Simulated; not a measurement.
# Co8Tb4, PBE +U: a self-consistent calculation at fixed positions

Program: an electronic-structure code (development build), plane waves with its own PAW datasets. The cell matches entry 1525492 of the Crystallography Open Database, at 1.006 times its volume per atom.

## Input

Lengths are in Å, energies in eV and positions fractional. Keys for the starting density, mixing and convergence are left out.

```yaml
crystal:
  lattice:
    - [2.55032018, 1.47243162, 4.18205412]
    - [-2.55032018, 1.47243162, 4.18205412]
    - [0.0, -5.88970643, 8.36410824]
  atoms:
    - { symbol: Co, position: [0.5, 0.5, 0.0] }
    - { symbol: Co, position: [0.5, 0.5, 0.5] }
    - { symbol: Co, position: [0.0, 0.5, 0.25] }
    - { symbol: Co, position: [0.0, 0.5, 0.75] }
    - { symbol: Co, position: [0.5, 0.0, 0.25] }
    - { symbol: Co, position: [0.5, 0.0, 0.75] }
    - { symbol: Co, position: [0.5, 0.5, 0.25] }
    - { symbol: Co, position: [0.5, 0.5, 0.75] }
    - { symbol: Tb, position: [0.125, 0.125, 0.0625] }
    - { symbol: Tb, position: [0.125, 0.125, 0.5625] }
    - { symbol: Tb, position: [0.875, 0.875, 0.4375] }
    - { symbol: Tb, position: [0.875, 0.875, 0.9375] }
kpoints:
  mp_grid: { grid: [4, 4, 2], shift: [0.0, 0.0, 0.5] }
magnetization:
  spin_polarized: true
scf:
  occupations: { method: fermi_dirac }
hamiltonian:
  pseudopotentials: { kind: paw }
  xc: pbe
  hubbard:
    projectors: all-electron-ortho-atomic
    sites:
      - { species: Co, l: d, u_eff: 2.01 }
      - { species: Tb, l: f, u_eff: 2.1 }
basis:
  ecutwfc: 420
```

## Result

- Free energy: -80774.1650 eV per cell, -6731.1804 eV per atom (its zero depends on the PAW datasets)
- Energy extrapolated to zero smearing: -80774.0184 eV per cell
- Valence electrons: 212
- k-points at the start of the run: 16 (the crystal's symmetry wasn't imposed)
- Spin: collinear

Electrons near each atom are the smooth valence density's integral over a sphere (radii in Å: Co 1.39, Tb 1.40). The spheres may overlap, only waves up to 11 Å⁻¹ are summed, and the values aren't ionic charges. The spin moments are the program's own, from other spheres that don't overlap.

| Atom | Electrons | Spin moment, μB |
|---|---|---|
| Co 1 | 16.75 | 1.39 |
| Co 2 | 16.75 | 1.39 |
| Co 3 | 16.75 | 1.38 |
| Co 4 | 16.75 | 1.38 |
| Co 5 | 16.75 | 1.38 |
| Co 6 | 16.75 | 1.38 |
| Co 7 | 16.75 | 1.37 |
| Co 8 | 16.75 | 1.37 |
| Tb 9 | 16.93 | -6.29 |
| Tb 10 | 16.93 | -6.29 |
| Tb 11 | 16.93 | -6.29 |
| Tb 12 | 16.93 | -6.29 |

Long-wave Fourier components of the smooth valence density, as its integral over the cell times exp(-iG·r), in electrons:

| h k l | d, Å | Re | Im |
|---|---|---|---|
| 1 1 2 | 4.182 | 17.6 | 0.00 |
| 1 0 0 | 4.167 | -17.6 | 0.00 |
| 0 1 0 | 4.167 | -17.6 | 0.00 |
| 0 0 2 | 4.167 | -17.6 | 0.00 |
| 2 1 2 | 2.557 | -39.9 | 0.00 |
| 1 2 2 | 2.557 | -39.9 | 0.00 |
| 1 1 4 | 2.557 | -39.9 | 0.00 |
| 1 0 -2 | 2.550 | 39.8 | 0.00 |
| 0 1 -2 | 2.550 | 39.8 | 0.00 |
| 1 -1 0 | 2.550 | 39.8 | 0.00 |
| 2 2 2 | 2.182 | -65.0 | 0.00 |
| 2 1 4 | 2.182 | -65.0 | 0.00 |
| 1 2 4 | 2.182 | -65.0 | 0.00 |
| 2 1 0 | 2.177 | -64.8 | 0.00 |

This state isn't known to be the ground state. An open f shell has many self-consistent states, and a run often ends in a higher one.
